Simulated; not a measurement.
# DyGe6Mn6, PBE: a self-consistent calculation at fixed positions

Program: an electronic-structure code (development build), plane waves with its own PAW datasets. The cell matches entry 1006150 of the Crystallography Open Database, at 0.985 times its volume per atom.

## Input

Lengths are in Å, energies in eV and positions fractional. Keys for the starting density, mixing and convergence are left out.

```yaml
crystal:
  lattice:
    - [2.59032, 4.486565, 0.0]
    - [-2.59032, 4.486565, 0.0]
    - [0.0, 0.0, 8.109143]
  atoms:
    - { symbol: Dy, position: [0.0, 0.0, 0.0] }
    - { symbol: Ge, position: [0.3333, 0.3334, 0.5] }
    - { symbol: Ge, position: [0.6666, 0.6667, 0.5] }
    - { symbol: Ge, position: [0.3333, 0.3334, 0.0] }
    - { symbol: Ge, position: [0.6666, 0.6667, 0.0] }
    - { symbol: Ge, position: [0.0, 0.0, 0.3445] }
    - { symbol: Ge, position: [0.0, 0.0, 0.6555] }
    - { symbol: Mn, position: [0.5, 0.5, 0.2503] }
    - { symbol: Mn, position: [0.5, 0.0, 0.2503] }
    - { symbol: Mn, position: [0.0, 0.5, 0.2503] }
    - { symbol: Mn, position: [0.0, 0.5, 0.7497] }
    - { symbol: Mn, position: [0.5, 0.0, 0.7497] }
    - { symbol: Mn, position: [0.5, 0.5, 0.7497] }
kpoints:
  mp_grid: { grid: [4, 4, 3], shift: [0.0, 0.0, 0.0] }
magnetization:
  spin_polarized: false
scf:
  occupations: { method: fermi_dirac }
  lower_state_search: "off"
hamiltonian:
  pseudopotentials: { kind: paw }
  xc: pbe
basis:
  ecutwfc: 420
```

## Result

- Free energy: -59767.0428 eV per cell, -4597.4648 eV per atom (its zero depends on the PAW datasets)
- Energy extrapolated to zero smearing: -59766.3762 eV per cell
- Valence electrons: 194
- k-points at the start of the run: 14
- Spin: not polarised

Electrons near each atom are the smooth valence density's integral over a sphere (radii in Å: Dy 1.40, Ge 1.40, Mn 1.40). The spheres may overlap, only waves up to 11 Å⁻¹ are summed, and the values aren't ionic charges.

| Atom | Electrons |
|---|---|
| Dy 1 | 18.02 |
| Ge 2 | 13.14 |
| Ge 3 | 13.14 |
| Ge 4 | 13.28 |
| Ge 5 | 13.28 |
| Ge 6 | 13.08 |
| Ge 7 | 13.08 |
| Mn 8 | 14.84 |
| Mn 9 | 14.84 |
| Mn 10 | 14.84 |
| Mn 11 | 14.84 |
| Mn 12 | 14.84 |
| Mn 13 | 14.84 |

Long-wave Fourier components of the smooth valence density, as its integral over the cell times exp(-iG·r), in electrons:

| h k l | d, Å | Re | Im |
|---|---|---|---|
| 0 0 1 | 8.109 | 3.67 | 0.00 |
| 0 1 0 | 4.487 | -9.27 | 0.01 |
| 1 0 0 | 4.487 | -9.27 | -0.01 |
| 1 1 0 | 4.487 | -9.26 | 0.00 |
| 0 0 2 | 4.055 | -21.4 | 0.00 |
| 0 1 1 | 3.926 | 2.61 | 0.00 |
| 0 1 -1 | 3.926 | 2.61 | 0.00 |
| 1 0 1 | 3.926 | 2.61 | 0.00 |
| 1 0 -1 | 3.926 | 2.61 | 0.00 |
| 1 1 1 | 3.926 | 2.61 | 0.00 |
| 1 1 -1 | 3.926 | 2.61 | 0.00 |
| 0 1 2 | 3.008 | 7.00 | 0.01 |
| 0 1 -2 | 3.008 | 7.00 | 0.01 |
| 1 0 2 | 3.008 | 7.00 | -0.01 |

This state isn't known to be the ground state.
